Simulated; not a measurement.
# Ba2Zn2Cl8, r2SCAN: a self-consistent calculation at fixed positions

Program: an electronic-structure code (development build), plane waves with its own PAW datasets. The cell is a known structure type with other elements put in, then strained and with its atoms displaced. It was generated, and needn't be a real material.

## Input

Lengths are in Å, energies in eV and positions fractional. Keys for the starting density, mixing and convergence are left out.

```yaml
crystal:
  lattice:
    - [5.125778, -0.030227, 0.018843]
    - [2.615231, -8.831412, -0.029792]
    - [-0.02624, -0.031536, -7.11063]
  atoms:
    - { symbol: Ba, position: [0.845522, 0.302, 0.462344] }
    - { symbol: Ba, position: [0.158008, 0.70883, 0.973799] }
    - { symbol: Zn, position: [0.403159, 0.170383, 0.99193] }
    - { symbol: Zn, position: [0.572231, 0.826583, 0.499626] }
    - { symbol: Cl, position: [0.307052, 0.393755, 0.198567] }
    - { symbol: Cl, position: [0.679034, 0.610785, 0.699831] }
    - { symbol: Cl, position: [0.322187, 0.34308, 0.743685] }
    - { symbol: Cl, position: [0.671248, 0.659176, 0.245536] }
    - { symbol: Cl, position: [0.463248, 0.068437, 0.328631] }
    - { symbol: Cl, position: [0.528775, 0.936747, 0.841807] }
    - { symbol: Cl, position: [0.922855, 0.158252, 0.014778] }
    - { symbol: Cl, position: [0.073344, 0.847193, 0.522161] }
kpoints:
  mp_grid: { grid: [4, 2, 3], shift: [0.0, 0.5, 0.0] }
magnetization:
  spin_polarized: false
scf:
  occupations: { method: fermi_dirac, width: 0.0715 }
  lower_state_search: "off"
hamiltonian:
  pseudopotentials: { kind: paw }
  xc: r2scan
basis:
  ecutwfc: 500
```

## Result

- Free energy: -27273.3935 eV per cell, -2272.7828 eV per atom (its zero depends on the PAW datasets)
- Energy extrapolated to zero smearing: -27273.3935 eV per cell
- Valence electrons: 100
- k-points at the start of the run: 12
- Spin: not polarised

Electrons near each atom are the smooth valence density's integral over a sphere (radii in Å: Ba 1.40, Zn 1.40, Cl 1.28). The spheres may overlap, only waves up to 11 Å⁻¹ are summed, and the values aren't ionic charges.

| Atom | Electrons |
|---|---|
| Ba 1 | 7.26 |
| Ba 2 | 7.26 |
| Zn 3 | 11.15 |
| Zn 4 | 11.09 |
| Cl 5 | 6.27 |
| Cl 6 | 6.28 |
| Cl 7 | 6.27 |
| Cl 8 | 6.27 |
| Cl 9 | 6.26 |
| Cl 10 | 6.27 |
| Cl 11 | 6.24 |
| Cl 12 | 6.23 |

Long-wave Fourier components of the smooth valence density, as its integral over the cell times exp(-iG·r), in electrons:

| h k l | d, Å | Re | Im |
|---|---|---|---|
| 0 1 0 | 8.816 | 7.73 | 0.12 |
| 0 0 1 | 7.110 | 0.56 | 0.01 |
| 0 1 1 | 5.559 | -3.63 | -14.4 |
| 0 1 -1 | 5.510 | 5.25 | -15.4 |
| 1 1 0 | 4.937 | -18.9 | -2.16 |
| 1 0 0 | 4.906 | -20.8 | -1.89 |
| 0 2 0 | 4.408 | -19.2 | 0.34 |
| 1 1 -1 | 4.064 | -0.62 | 14.6 |
| 1 0 -1 | 4.056 | -0.53 | -14.6 |
| 1 1 1 | 4.047 | -1.07 | 14.5 |
| 1 0 1 | 4.020 | 1.40 | -15.4 |
| 1 2 0 | 3.886 | 2.38 | 1.04 |
| 1 -1 0 | 3.840 | 2.55 | 0.31 |
| 0 2 1 | 3.761 | -5.14 | -23.1 |

This state isn't known to be the ground state.
